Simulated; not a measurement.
# CrF3K, PBE +U with spin-orbit coupling: a self-consistent calculation at fixed positions

Program: an electronic-structure code (development build), plane waves with its own PAW datasets. The cell is a known structure type with other elements put in, at an estimated volume. It was generated, and needn't be a real material.

## Input

Lengths are in Å, energies in eV and positions fractional. Keys for the starting density, mixing and convergence are left out.

```yaml
crystal:
  lattice:
    - [4.34027198, 0.0, 0.0]
    - [0.0, 4.34027198, 0.0]
    - [0.0, 0.0, 4.34027198]
  atoms:
    - { symbol: Cr, position: [0.0, 0.0, 0.0] }
    - { symbol: F, position: [0.5, 0.0, 0.0] }
    - { symbol: F, position: [0.0, 0.5, 0.0] }
    - { symbol: F, position: [0.0, 0.0, 0.5] }
    - { symbol: K, position: [0.5, 0.5, 0.5] }
kpoints:
  mp_grid: { grid: [4, 4, 4], shift: [0.5, 0.5, 0.5] }
magnetization:
  noncollinear: true
  spin_orbit: true
scf:
  occupations: { method: fermi_dirac }
hamiltonian:
  pseudopotentials: { kind: paw_fr }
  xc: pbe
  hubbard:
    projectors: all-electron-ortho-atomic
    sites: [{ species: Cr, l: d, u: 7.35, j: 0.79 }]
basis:
  ecutwfc: 420
```

## Result

- Free energy: -7340.6971 eV per cell, -1468.1394 eV per atom (its zero depends on the PAW datasets)
- Energy extrapolated to zero smearing: -7340.6971 eV per cell
- Valence electrons: 44
- k-points at the start of the run: 4
- Spin: spinor wavefunctions, with every site's spin moment under 0.01 μB

Electrons near each atom are the smooth valence density's integral over a sphere (radii in Å: Cr 1.40, F 0.96, K 1.40). The spheres may overlap, only waves up to 11 Å⁻¹ are summed, and the values aren't ionic charges.

| Atom | Electrons |
|---|---|
| Cr 1 | 12.87 |
| F 2 | 6.70 |
| F 3 | 6.70 |
| F 4 | 6.70 |
| K 5 | 7.80 |

Eigenvalues of the Hubbard occupation matrices (spin and orbital together):

- Cr 1 3d: 0.03 0.03 0.08 0.08 0.08 0.08 0.99 0.99 0.99 0.99

Long-wave Fourier components of the smooth valence density, as its integral over the cell times exp(-iG·r), in electrons:

| h k l | d, Å | Re | Im |
|---|---|---|---|
| 0 0 1 | 4.340 | 10.9 | 0.00 |
| 0 1 0 | 4.340 | 10.9 | 0.00 |
| 1 0 0 | 4.340 | 10.9 | 0.00 |
| 0 1 1 | 3.069 | 8.94 | 0.00 |
| 0 1 -1 | 3.069 | 8.94 | 0.00 |
| 1 0 1 | 3.069 | 8.94 | 0.00 |
| 1 0 -1 | 3.069 | 8.94 | 0.00 |
| 1 1 0 | 3.069 | 8.94 | 0.00 |
| 1 -1 0 | 3.069 | 8.94 | 0.00 |
| 1 1 1 | 2.506 | -10.7 | 0.00 |
| 1 1 -1 | 2.506 | -10.7 | 0.00 |
| 1 -1 1 | 2.506 | -10.7 | 0.00 |
| 1 -1 -1 | 2.506 | -10.7 | 0.00 |
| 0 0 2 | 2.170 | 23.7 | 0.00 |

A later search on this cell and these settings reached a lower state, so the state above isn't the ground state.
